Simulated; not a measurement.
# Sn6Rh6Tm6, PBE: a self-consistent calculation at fixed positions

Program: an electronic-structure code (development build), plane waves with its own PAW datasets. The cell is a slab in vacuum. It was generated, and needn't be a real material.

## Input

Lengths are in Å, energies in eV and positions fractional. Keys for the starting density, mixing and convergence are left out.

```yaml
crystal:
  lattice:
    - [3.73109, 0.0, 0.0]
    - [-0.244954, -7.554381, 0.0]
    - [0.0, 0.0, 23.605547]
  atoms:
    - { symbol: Sn, position: [0.526013, 0.670099, 0.23915] }
    - { symbol: Sn, position: [0.491534, 0.164628, 0.519363] }
    - { symbol: Sn, position: [0.549768, 0.19623, 0.117366] }
    - { symbol: Sn, position: [0.50331, 0.695998, 0.388984] }
    - { symbol: Sn, position: [0.468695, 0.809892, 0.040879] }
    - { symbol: Sn, position: [0.45488, 0.292023, 0.313628] }
    - { symbol: Rh, position: [0.494366, 0.573831, 0.12829] }
    - { symbol: Rh, position: [0.447473, 0.038538, 0.405072] }
    - { symbol: Rh, position: [0.4885, 0.062366, 0.226841] }
    - { symbol: Rh, position: [0.468127, 0.529857, 0.506626] }
    - { symbol: Tm, position: [0.970418, 0.863056, 0.154856] }
    - { symbol: Tm, position: [0.950477, 0.332782, 0.424928] }
    - { symbol: Tm, position: [0.972149, 0.354458, 0.203376] }
    - { symbol: Tm, position: [0.91751, 0.83877, 0.484566] }
    - { symbol: Tm, position: [0.013278, 0.464841, 0.035821] }
    - { symbol: Tm, position: [0.975866, 0.942977, 0.31844] }
    - { symbol: Rh, position: [0.939788, 0.081058, 0.035586] }
    - { symbol: Rh, position: [0.942975, 0.568386, 0.313033] }
kpoints:
  mp_grid: { grid: [5, 3, 1], shift: [0.5, 0.5, 0.0] }
magnetization:
  spin_polarized: false
scf:
  occupations: { method: fermi_dirac }
  lower_state_search: "off"
hamiltonian:
  pseudopotentials: { kind: paw }
  xc: pbe
basis:
  ecutwfc: 420
```

## Result

- Free energy: -152038.3563 eV per cell, -8446.5753 eV per atom (its zero depends on the PAW datasets)
- Energy extrapolated to zero smearing: -152037.1478 eV per cell
- Valence electrons: 324
- k-points at the start of the run: 8
- Spin: not polarised

Electrons near each atom are the smooth valence density's integral over a sphere (radii in Å: Sn 1.40, Rh 1.40, Tm 1.40). The spheres may overlap, only waves up to 11 Å⁻¹ are summed, and the values aren't ionic charges.

| Atom | Electrons |
|---|---|
| Sn 1 | 12.51 |
| Sn 2 | 12.24 |
| Sn 3 | 12.41 |
| Sn 4 | 12.42 |
| Sn 5 | 12.30 |
| Sn 6 | 12.39 |
| Rh 7 | 16.29 |
| Rh 8 | 16.34 |
| Rh 9 | 16.31 |
| Rh 10 | 16.03 |
| Tm 11 | 20.98 |
| Tm 12 | 20.91 |
| Tm 13 | 21.01 |
| Tm 14 | 20.91 |
| Tm 15 | 20.89 |
| Tm 16 | 21.02 |
| Rh 17 | 16.13 |
| Rh 18 | 16.46 |

Long-wave Fourier components of the smooth valence density, as the integral over the cell of the density times exp(-iG·r), in electrons:

| h k l | d, Å | Re | Im |
|---|---|---|---|
| 0 0 1 | 23.605 | -22.8 | -183 |
| 0 0 2 | 11.803 | 28.7 | -8.39 |
| 0 0 3 | 7.869 | -22.5 | -48.0 |
| 0 1 0 | 7.554 | 2.31 | 0.48 |
| 0 1 1 | 7.195 | -5.47 | -4.52 |
| 0 1 -1 | 7.195 | -8.02 | 2.52 |
| 0 1 2 | 6.363 | -3.15 | 7.31 |
| 0 1 -2 | 6.363 | -3.94 | -8.03 |
| 0 0 4 | 5.901 | 30.6 | -8.26 |
| 0 1 3 | 5.449 | 3.19 | -3.39 |
| 0 1 -3 | 5.449 | 0.50 | -1.02 |
| 0 0 5 | 4.721 | -6.58 | -19.3 |
| 0 1 4 | 4.651 | 2.32 | 0.81 |
| 0 1 -4 | 4.651 | -14.4 | -6.89 |

This state isn't known to be the ground state. Spin polarisation was switched off, and a magnetic state may lie much lower.
